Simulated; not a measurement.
# Pt4Tb2, PBE: a self-consistent calculation at fixed positions

Program: an electronic-structure code (development build), plane waves with its own PAW datasets. The cell is a known structure type with other elements put in, then strained and with its atoms displaced. It was generated, and needn't be a real material.

## Input

Lengths are in Å, energies in eV and positions fractional. Keys for the starting density, mixing and convergence are left out.

```yaml
crystal:
  lattice:
    - [-0.001911, 3.863359, 3.891638]
    - [3.915059, -0.015929, 3.905656]
    - [3.890606, 3.852923, 0.008525]
  atoms:
    - { symbol: Pt, position: [0.622523, 0.636956, 0.607658] }
    - { symbol: Pt, position: [0.119891, 0.62365, 0.59811] }
    - { symbol: Pt, position: [0.614453, 0.634323, 0.115297] }
    - { symbol: Pt, position: [0.605774, 0.13827, 0.650826] }
    - { symbol: Tb, position: [0.004725, 0.970472, 0.016029] }
    - { symbol: Tb, position: [0.283328, 0.241548, 0.23803] }
kpoints:
  mp_grid: { grid: [4, 4, 4], shift: [0.0, 0.0, 0.0] }
magnetization:
  spin_polarized: true
scf:
  occupations: { method: fermi_dirac, width: 0.0542 }
hamiltonian:
  pseudopotentials: { kind: paw }
  xc: pbe
basis:
  ecutwfc: 420
```

## Result

- Free energy: -69985.7929 eV per cell, -11664.2988 eV per atom (its zero depends on the PAW datasets)
- Energy extrapolated to zero smearing: -69985.7498 eV per cell
- Valence electrons: 110
- k-points at the start of the run: 36
- Spin: collinear
- Total spin moment of the cell: about 11.8 μB

Electrons near each atom are the smooth valence density's integral over a sphere (radii in Å: Pt 1.40, Tb 1.40). The spheres may overlap, only waves up to 11 Å⁻¹ are summed, and the values aren't ionic charges. The spin moments are the program's own, from other spheres that don't overlap.

| Atom | Electrons | Spin moment, μB |
|---|---|---|
| Pt 1 | 17.05 | 0.01 |
| Pt 2 | 17.04 | 0.02 |
| Pt 3 | 17.05 | 0.01 |
| Pt 4 | 17.03 | 0.01 |
| Tb 5 | 16.76 | 5.79 |
| Tb 6 | 16.76 | 5.79 |

Long-wave Fourier components of the smooth valence density, as the integral over the cell of the density times exp(-iG·r), in electrons:

| h k l | d, Å | Re | Im |
|---|---|---|---|
| 0 1 0 | 4.510 | -4.49 | 8.64 |
| 1 0 0 | 4.489 | -10.2 | 3.53 |
| 1 1 1 | 4.486 | -2.93 | -5.42 |
| 0 0 1 | 4.473 | -4.65 | 3.14 |
| 0 1 1 | 3.904 | 6.07 | -0.78 |
| 1 1 0 | 3.894 | -1.73 | 4.28 |
| 1 0 1 | 3.866 | -3.23 | -0.21 |
| 1 2 1 | 2.765 | 21.1 | 6.90 |
| 1 -1 0 | 2.756 | 20.9 | -5.23 |
| 1 0 -1 | 2.749 | 20.5 | 0.91 |
| 0 1 -1 | 2.746 | 20.7 | -0.24 |
| 2 1 1 | 2.742 | 21.1 | -4.56 |
| 1 1 2 | 2.738 | 20.4 | -2.56 |
| 0 2 1 | 2.360 | 19.3 | 22.1 |

This state isn't known to be the ground state. An open f shell has many self-consistent states, and a run often ends in a higher one.
